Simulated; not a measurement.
# N4Ca4H8, r2SCAN: a self-consistent calculation at fixed positions

Program: an electronic-structure code (development build), plane waves with its own PAW datasets. The cell is a known structure type with other elements put in, at an estimated volume. It was generated, and needn't be a real material.

## Input

Lengths are in Å, energies in eV and positions fractional. Keys for the starting density, mixing and convergence are left out.

```yaml
crystal:
  lattice:
    - [0.0, 5.691731, 0.0]
    - [5.691731, 0.0, 0.0]
    - [2.845865, 2.845865, -5.770734]
  atoms:
    - { symbol: "N", position: [0.641, 0.653, 0.226] }
    - { symbol: "N", position: [0.347, 0.867, 0.774] }
    - { symbol: "N", position: [0.133, 0.121, 0.226] }
    - { symbol: "N", position: [0.879, 0.359, 0.774] }
    - { symbol: Ca, position: [0.503, 0.003, 0.994] }
    - { symbol: Ca, position: [0.997, 0.497, 0.006] }
    - { symbol: H, position: [0.512458, 0.48672, 0.237793] }
    - { symbol: H, position: [0.51328, 0.750251, 0.762207] }
    - { symbol: H, position: [0.249749, 0.275487, 0.237793] }
    - { symbol: H, position: [0.724513, 0.487542, 0.762207] }
    - { symbol: H, position: [0.623865, 0.565042, 0.411055] }
    - { symbol: H, position: [0.434958, 0.034921, 0.588945] }
    - { symbol: H, position: [0.965079, 0.023903, 0.411055] }
    - { symbol: H, position: [0.976097, 0.376135, 0.588945] }
    - { symbol: Ca, position: [0.0, 0.0, 0.0] }
    - { symbol: Ca, position: [0.25, 0.75, 0.5] }
kpoints:
  mp_grid: { grid: [4, 4, 3], shift: [0.5, 0.5, 0.5] }
magnetization:
  spin_polarized: false
scf:
  occupations: { method: fermi_dirac }
  lower_state_search: "off"
hamiltonian:
  pseudopotentials: { kind: paw }
  xc: r2scan
basis:
  ecutwfc: 500
```

## Result

- Free energy: -8956.7089 eV per cell, -559.7943 eV per atom (its zero depends on the PAW datasets)
- Energy extrapolated to zero smearing: -8956.5869 eV per cell
- Valence electrons: 68
- k-points at the start of the run: 24
- Spin: not polarised

Electrons near each atom are the smooth valence density's integral over a sphere (radii in Å: N 1.02, Ca 1.40, H 0.66). The spheres may overlap, only waves up to 11 Å⁻¹ are summed, and the values aren't ionic charges.

| Atom | Electrons |
|---|---|
| N 1 | 5.11 |
| N 2 | 5.11 |
| N 3 | 5.11 |
| N 4 | 5.11 |
| Ca 5 | 8.69 |
| Ca 6 | 8.69 |
| H 7 | 0.76 |
| H 8 | 0.76 |
| H 9 | 0.76 |
| H 10 | 0.76 |
| H 11 | 0.77 |
| H 12 | 0.77 |
| H 13 | 0.77 |
| H 14 | 0.77 |
| Ca 15 | 8.82 |
| Ca 16 | 8.57 |

Long-wave Fourier components of the smooth valence density, as its integral over the cell times exp(-iG·r), in electrons:

| h k l | d, Å | Re | Im |
|---|---|---|---|
| 0 0 1 | 5.771 | 16.6 | 0.00 |
| 0 1 1 | 5.105 | 7.22 | -7.28 |
| 1 0 1 | 5.105 | 7.22 | 7.28 |
| 0 1 0 | 5.105 | 7.22 | 7.28 |
| 1 0 0 | 5.105 | 7.22 | -7.28 |
| 1 -1 0 | 4.025 | -12.1 | 0.00 |
| 1 1 1 | 4.025 | -12.1 | 0.00 |
| 1 -1 1 | 3.301 | -0.03 | -16.9 |
| 1 -1 -1 | 3.301 | -0.03 | 16.9 |
| 1 1 0 | 3.301 | -0.03 | -16.9 |
| 1 1 2 | 3.301 | -0.03 | 16.9 |
| 0 1 2 | 3.187 | 6.11 | 5.88 |
| 0 1 -1 | 3.187 | 6.11 | -5.88 |
| 1 0 2 | 3.187 | 6.11 | -5.87 |

This state isn't known to be the ground state.
